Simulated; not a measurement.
# I2Na2F4H8, a composed functional: a self-consistent calculation at fixed positions

Program: an electronic-structure code (development build), plane waves with its own PAW datasets. The cell is a known structure type with other elements put in, at an estimated volume. It was generated, and needn't be a real material.

## Input

Lengths are in Å, energies in eV and positions fractional. Keys for the starting density, mixing and convergence are left out.

```yaml
crystal:
  lattice:
    - [6.064628, 0.0, 0.0]
    - [-3.019048, 6.566905, 0.0]
    - [-1.057191, -3.147964, 6.439668]
  atoms:
    - { symbol: I, position: [0.13488, 0.877, 0.22314] }
    - { symbol: I, position: [0.86512, 0.123, 0.77686] }
    - { symbol: Na, position: [0.81825, 0.64198, 0.48136] }
    - { symbol: Na, position: [0.18175, 0.35802, 0.51864] }
    - { symbol: F, position: [0.38251, 0.51221, 0.2879] }
    - { symbol: F, position: [0.61749, 0.48779, 0.7121] }
    - { symbol: F, position: [0.21524, 0.7204, 0.71123] }
    - { symbol: F, position: [0.78476, 0.2796, 0.28877] }
    - { symbol: H, position: [0.382028, 0.848174, 0.733314] }
    - { symbol: H, position: [0.617972, 0.151826, 0.266686] }
    - { symbol: H, position: [0.210063, 0.74433, 0.852573] }
    - { symbol: H, position: [0.789937, 0.25567, 0.147427] }
    - { symbol: H, position: [0.274529, 0.378016, 0.152909] }
    - { symbol: H, position: [0.725471, 0.621984, 0.847091] }
    - { symbol: H, position: [0.34703, 0.632456, 0.283509] }
    - { symbol: H, position: [0.65297, 0.367544, 0.716491] }
kpoints:
  mp_grid: { grid: [4, 3, 3], shift: [0.0, 0.5, 0.0] }
magnetization:
  spin_polarized: false
scf:
  occupations: { method: fermi_dirac }
  lower_state_search: "off"
hamiltonian:
  pseudopotentials: { kind: paw }
  xc: { exchange: { pbe: 0.76, rpbe: 0.24 }, correlation: pbe }
basis:
  ecutwfc: 420
```

## Result

- Free energy: -21355.1705 eV per cell, -1334.6982 eV per atom (its zero depends on the PAW datasets)
- Energy extrapolated to zero smearing: -21355.0974 eV per cell
- Valence electrons: 88
- k-points at the start of the run: 19
- Spin: not polarised

Electrons near each atom are the smooth valence density's integral over a sphere (radii in Å: I 1.40, Na 1.40, F 0.96, H 0.66). The spheres may overlap, only waves up to 11 Å⁻¹ are summed, and the values aren't ionic charges.

| Atom | Electrons |
|---|---|
| I 1 | 15.07 |
| I 2 | 15.07 |
| Na 3 | 8.28 |
| Na 4 | 8.28 |
| F 5 | 6.92 |
| F 6 | 6.92 |
| F 7 | 6.92 |
| F 8 | 6.92 |
| H 9 | 0.95 |
| H 10 | 0.95 |
| H 11 | 0.95 |
| H 12 | 0.95 |
| H 13 | 0.95 |
| H 14 | 0.95 |
| H 15 | 0.95 |
| H 16 | 0.95 |

Long-wave Fourier components of the smooth valence density, as its integral over the cell times exp(-iG·r), in electrons:

| h k l | d, Å | Re | Im |
|---|---|---|---|
| 0 0 1 | 6.440 | -15.8 | 0.00 |
| 0 1 0 | 5.900 | -5.61 | 0.00 |
| 0 1 -1 | 5.800 | 8.53 | 0.00 |
| 1 -1 0 | 5.493 | -0.47 | 0.00 |
| 1 0 0 | 5.195 | 16.7 | 0.00 |
| 1 0 -1 | 4.924 | 13.9 | 0.00 |
| 1 -1 1 | 4.301 | -22.1 | 0.00 |
| 1 -1 -1 | 4.067 | 10.0 | 0.00 |
| 0 1 1 | 3.628 | 20.0 | 0.00 |
| 0 1 -2 | 3.559 | -17.5 | 0.00 |
| 1 1 -1 | 3.547 | 10.6 | 0.00 |
| 1 0 1 | 3.512 | -13.9 | 0.00 |
| 1 -2 1 | 3.440 | -25.3 | 0.00 |
| 1 -2 0 | 3.396 | -35.9 | 0.00 |

This state isn't known to be the ground state.
